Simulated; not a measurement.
# AlNi2Mn, a composed functional +U: a self-consistent calculation at fixed positions

Program: an electronic-structure code (development build), plane waves with its own PAW datasets. The cell is a known structure type with other elements put in, at an estimated volume. It was generated, and needn't be a real material.

## Input

Lengths are in Å, energies in eV and positions fractional. Keys for the starting density, mixing and convergence are left out.

```yaml
crystal:
  lattice:
    - [0.0, 2.935289, 2.935289]
    - [2.935289, 0.0, 2.935289]
    - [2.935289, 2.935289, 0.0]
  atoms:
    - { symbol: Al, position: [0.0, 0.0, 0.0] }
    - { symbol: Ni, position: [0.25, 0.25, 0.25] }
    - { symbol: Ni, position: [0.75, 0.75, 0.75] }
    - { symbol: Mn, position: [0.5, 0.5, 0.5] }
kpoints:
  mp_grid: { grid: [5, 5, 5], shift: [0.0, 0.0, 0.0] }
magnetization:
  spin_polarized: false
scf:
  occupations: { method: fermi_dirac, width: 0.0366 }
  lower_state_search: "off"
hamiltonian:
  pseudopotentials: { kind: paw }
  xc:
    exchange: { pbe: { weight: 1.0, kappa: 1.234, mu: 0.2354 } }
    correlation: lda
  hubbard:
    projectors: all-electron-ortho-atomic
    sites:
      - { species: Mn, l: d, u_eff: 4.55 }
      - { species: Ni, l: d, u_eff: 1.6 }
basis:
  ecutwfc: 420
```

## Result

- Free energy: -16243.6375 eV per cell, -4060.9094 eV per atom (its zero depends on the PAW datasets)
- Energy extrapolated to zero smearing: -16243.6068 eV per cell
- Valence electrons: 54
- k-points at the start of the run: 10
- Spin: not polarised

Electrons near each atom are the smooth valence density's integral over a sphere (radii in Å: Al 1.40, Ni 1.38, Mn 1.40). The spheres may overlap, only waves up to 11 Å⁻¹ are summed, and the values aren't ionic charges.

| Atom | Electrons |
|---|---|
| Al 1 | 2.46 |
| Ni 2 | 17.87 |
| Ni 3 | 17.87 |
| Mn 4 | 14.73 |

Eigenvalues of the Hubbard occupation matrices (for one spin):

- Ni 2 3d: 0.87 0.87 0.87 0.93 0.93
- Ni 3 3d: 0.87 0.87 0.87 0.93 0.93
- Mn 4 3d: 0.60 0.60 0.60 0.61 0.61

Long-wave Fourier components of the smooth valence density, as its integral over the cell times exp(-iG·r), in electrons:

| h k l | d, Å | Re | Im |
|---|---|---|---|
| 0 0 1 | 3.389 | -10.4 | 0.00 |
| 0 1 0 | 3.389 | -10.4 | 0.00 |
| 1 0 0 | 3.389 | -10.4 | 0.00 |
| 1 1 1 | 3.389 | -10.4 | 0.00 |
| 0 1 1 | 2.935 | -16.3 | 0.00 |
| 1 0 1 | 2.935 | -16.3 | 0.00 |
| 1 1 0 | 2.935 | -16.3 | 0.00 |
| 1 2 1 | 2.076 | 29.4 | 0.00 |
| 2 1 1 | 2.076 | 29.4 | 0.00 |
| 0 1 -1 | 2.076 | 29.4 | 0.00 |
| 1 0 -1 | 2.076 | 29.4 | 0.00 |
| 1 1 2 | 2.076 | 29.4 | 0.00 |
| 1 -1 0 | 2.076 | 29.4 | 0.00 |
| 0 1 2 | 1.770 | -6.72 | 0.00 |

A later search on this cell and these settings reached a lower state, so the state above isn't the ground state.
